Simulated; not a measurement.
# Cs2SnI6, PBE: a self-consistent calculation at fixed positions

Program: an electronic-structure code (development build), plane waves with its own PAW datasets. The cell is a known structure type with other elements put in, at an estimated volume. It was generated, and needn't be a real material.

## Input

Lengths are in Å, energies in eV and positions fractional. Keys for the starting density, mixing and convergence are left out.

```yaml
crystal:
  lattice:
    - [0.0, 5.705911, 5.705911]
    - [5.705911, 0.0, 5.705911]
    - [5.705911, 5.705911, 0.0]
  atoms:
    - { symbol: Cs, position: [0.25, 0.25, 0.25] }
    - { symbol: Cs, position: [0.75, 0.75, 0.75] }
    - { symbol: Sn, position: [0.0, 0.0, 0.0] }
    - { symbol: I, position: [0.76, 0.24, 0.24] }
    - { symbol: I, position: [0.24, 0.76, 0.24] }
    - { symbol: I, position: [0.24, 0.76, 0.76] }
    - { symbol: I, position: [0.76, 0.24, 0.76] }
    - { symbol: I, position: [0.24, 0.24, 0.76] }
    - { symbol: I, position: [0.76, 0.76, 0.24] }
kpoints:
  mp_grid: { grid: [3, 3, 3], shift: [0.0, 0.0, 0.0] }
magnetization:
  spin_polarized: false
scf:
  occupations: { method: fermi_dirac }
  lower_state_search: "off"
hamiltonian:
  pseudopotentials: { kind: paw }
  xc: pbe
basis:
  ecutwfc: 420
```

## Result

- Free energy: -62450.6911 eV per cell, -6938.9657 eV per atom (its zero depends on the PAW datasets)
- Energy extrapolated to zero smearing: -62450.6853 eV per cell
- Valence electrons: 134
- k-points at the start of the run: 4
- Spin: not polarised

Electrons near each atom are the smooth valence density's integral over a sphere (radii in Å: Cs 1.40, Sn 1.40, I 1.40). The spheres may overlap, only waves up to 11 Å⁻¹ are summed, and the values aren't ionic charges.

| Atom | Electrons |
|---|---|
| Cs 1 | 6.69 |
| Cs 2 | 6.69 |
| Sn 3 | 12.35 |
| I 4 | 15.14 |
| I 5 | 15.14 |
| I 6 | 15.14 |
| I 7 | 15.14 |
| I 8 | 15.14 |
| I 9 | 15.14 |

Long-wave Fourier components of the smooth valence density, as its integral over the cell times exp(-iG·r), in electrons:

| h k l | d, Å | Re | Im |
|---|---|---|---|
| 0 0 1 | 6.589 | 17.8 | 0.00 |
| 0 1 0 | 6.589 | 17.8 | 0.00 |
| 1 0 0 | 6.589 | 17.8 | 0.00 |
| 1 1 1 | 6.589 | 17.8 | 0.00 |
| 0 1 1 | 5.706 | 28.0 | 0.00 |
| 1 0 1 | 5.706 | 28.0 | 0.00 |
| 1 1 0 | 5.706 | 28.0 | 0.00 |
| 0 1 -1 | 4.035 | -5.44 | 0.00 |
| 1 0 -1 | 4.035 | -5.44 | 0.00 |
| 1 1 2 | 4.035 | -5.44 | 0.00 |
| 1 2 1 | 4.035 | -5.44 | 0.00 |
| 1 -1 0 | 4.035 | -5.44 | 0.00 |
| 2 1 1 | 4.035 | -5.44 | 0.00 |
| 0 1 2 | 3.441 | 7.58 | 0.00 |

This state isn't known to be the ground state.
